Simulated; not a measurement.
# I2O4Sr2Bi2, PBE with spin-orbit coupling: a self-consistent calculation at fixed positions

Program: an electronic-structure code (development build), plane waves with its own PAW datasets. The cell is strained, with displaced atoms. It was generated, and needn't be a real material.

## Input

Lengths are in Å, energies in eV and positions fractional. Keys for the starting density, mixing and convergence are left out.

```yaml
crystal:
  lattice:
    - [5.924731, 0.027374, 0.018129]
    - [2.93082, -6.7528, 0.031683]
    - [-0.017709, 0.019173, -5.742762]
  atoms:
    - { symbol: I, position: [0.738735, 0.51903, 0.751763] }
    - { symbol: I, position: [0.252401, 0.487993, 0.260032] }
    - { symbol: O, position: [0.252154, 0.996017, 0.990469] }
    - { symbol: O, position: [0.749392, 0.99513, 0.498106] }
    - { symbol: O, position: [0.749676, 0.9995, 0.990955] }
    - { symbol: O, position: [0.238264, 0.003186, 0.493608] }
    - { symbol: Sr, position: [0.403823, 0.19382, 0.755089] }
    - { symbol: Sr, position: [0.590076, 0.814569, 0.247874] }
    - { symbol: Bi, position: [0.076675, 0.858054, 0.749613] }
    - { symbol: Bi, position: [0.921706, 0.143171, 0.245359] }
kpoints:
  mp_grid: { grid: [4, 3, 3], shift: [0.0, 0.0, 0.5] }
magnetization:
  noncollinear: true
  spin_orbit: true
scf:
  occupations: { method: fermi_dirac }
hamiltonian:
  pseudopotentials: { kind: paw_fr }
  xc: pbe
total_charge: -1
basis:
  ecutwfc: 420
```

## Result

- Free energy: -49265.2659 eV per cell, -4926.5266 eV per atom (its zero depends on the PAW datasets)
- Energy extrapolated to zero smearing: -49265.2060 eV per cell
- Valence electrons: 109
- k-points at the start of the run: 19
- Spin: spinor wavefunctions, with every site's spin moment under 0.01 μB

Electrons near each atom are the smooth valence density's integral over a sphere (radii in Å: I 1.40, O 0.95, Sr 1.40, Bi 1.40). The spheres may overlap, only waves up to 11 Å⁻¹ are summed, and the values aren't ionic charges.

| Atom | Electrons |
|---|---|
| I 1 | 15.19 |
| I 2 | 15.19 |
| O 3 | 5.67 |
| O 4 | 5.65 |
| O 5 | 5.67 |
| O 6 | 5.66 |
| Sr 7 | 8.15 |
| Sr 8 | 8.17 |
| Bi 9 | 12.88 |
| Bi 10 | 12.86 |

Long-wave Fourier components of the smooth valence density, as its integral over the cell times exp(-iG·r), in electrons:

| h k l | d, Å | Re | Im |
|---|---|---|---|
| 0 1 0 | 6.766 | 15.1 | 0.67 |
| 0 0 1 | 5.743 | -0.11 | 0.38 |
| 1 0 0 | 5.446 | 7.56 | -0.12 |
| 1 1 0 | 5.409 | 8.03 | 0.11 |
| 0 1 -1 | 4.393 | 8.00 | -0.32 |
| 0 1 1 | 4.364 | -6.11 | -0.09 |
| 1 0 -1 | 3.957 | 8.29 | 1.53 |
| 1 1 -1 | 3.954 | -9.64 | -1.16 |
| 1 0 1 | 3.946 | -9.15 | 0.43 |
| 1 1 1 | 3.921 | 9.59 | -0.84 |
| 1 -1 0 | 3.605 | 9.23 | 0.34 |
| 1 2 0 | 3.573 | 10.6 | -0.17 |
| 0 2 0 | 3.383 | 29.7 | -0.14 |
| 1 -1 1 | 3.055 | 44.7 | 0.94 |

This state isn't known to be the ground state.
